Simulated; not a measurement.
# I8Cr4, a composed functional: a self-consistent calculation at fixed positions

Program: an electronic-structure code (development build), plane waves with its own PAW datasets. The cell is a known structure type with other elements put in, at an estimated volume. It was generated, and needn't be a real material.

## Input

Lengths are in Å, energies in eV and positions fractional. Keys for the starting density, mixing and convergence are left out.

```yaml
crystal:
  lattice:
    - [6.442449, 0.0, 0.0]
    - [-3.221225, 5.579331, 0.0]
    - [0.0, 0.0, 10.482102]
  atoms:
    - { symbol: I, position: [0.83031, 0.66062, 0.25] }
    - { symbol: I, position: [0.16969, 0.83031, 0.75] }
    - { symbol: I, position: [0.33938, 0.16969, 0.25] }
    - { symbol: I, position: [0.16969, 0.33938, 0.75] }
    - { symbol: I, position: [0.83031, 0.16969, 0.25] }
    - { symbol: I, position: [0.66062, 0.83031, 0.75] }
    - { symbol: I, position: [0.0, 0.0, 0.0] }
    - { symbol: I, position: [0.0, 0.0, 0.5] }
    - { symbol: Cr, position: [0.3333, 0.6667, 0.06161] }
    - { symbol: Cr, position: [0.6666, 0.3333, 0.56161] }
    - { symbol: Cr, position: [0.3333, 0.6667, 0.43839] }
    - { symbol: Cr, position: [0.6667, 0.3334, 0.93839] }
kpoints:
  mp_grid: { grid: [3, 3, 2], shift: [0.0, 0.0, 0.5] }
magnetization:
  spin_polarized: false
scf:
  occupations: { method: fermi_dirac, width: 0.0694 }
  lower_state_search: "off"
hamiltonian:
  pseudopotentials: { kind: paw }
  xc: { exchange: r2scan, correlation: pbesol }
basis:
  ecutwfc: 500
```

## Result

- Free energy: -73818.0091 eV per cell, -6151.5008 eV per atom (its zero depends on the PAW datasets)
- Energy extrapolated to zero smearing: -73817.8932 eV per cell
- Valence electrons: 192
- k-points at the start of the run: 6
- Spin: not polarised

Electrons near each atom are the smooth valence density's integral over a sphere (radii in Å: I 1.40, Cr 1.40). The spheres may overlap, only waves up to 11 Å⁻¹ are summed, and the values aren't ionic charges.

| Atom | Electrons |
|---|---|
| I 1 | 15.06 |
| I 2 | 15.06 |
| I 3 | 15.06 |
| I 4 | 15.06 |
| I 5 | 15.06 |
| I 6 | 15.06 |
| I 7 | 15.15 |
| I 8 | 15.15 |
| Cr 9 | 12.50 |
| Cr 10 | 12.50 |
| Cr 11 | 12.50 |
| Cr 12 | 12.50 |

Long-wave Fourier components of the smooth valence density, as its integral over the cell times exp(-iG·r), in electrons:

| h k l | d, Å | Re | Im |
|---|---|---|---|
| 0 1 0 | 5.579 | 17.0 | 0.00 |
| 1 0 0 | 5.579 | 17.0 | 0.00 |
| 1 -1 0 | 5.579 | 17.0 | -0.01 |
| 0 0 2 | 5.241 | -22.1 | 0.00 |
| 0 1 1 | 4.925 | -9.52 | 0.00 |
| 0 1 -1 | 4.925 | 9.51 | 0.01 |
| 1 0 1 | 4.925 | 9.52 | 0.00 |
| 1 0 -1 | 4.925 | -9.51 | 0.01 |
| 1 -1 1 | 4.925 | -9.52 | 0.00 |
| 1 -1 -1 | 4.925 | 9.52 | 0.00 |
| 0 1 2 | 3.820 | -1.32 | 0.00 |
| 0 1 -2 | 3.820 | -1.32 | 0.01 |
| 1 0 2 | 3.820 | -1.32 | 0.00 |
| 1 0 -2 | 3.820 | -1.32 | -0.01 |

This state isn't known to be the ground state.
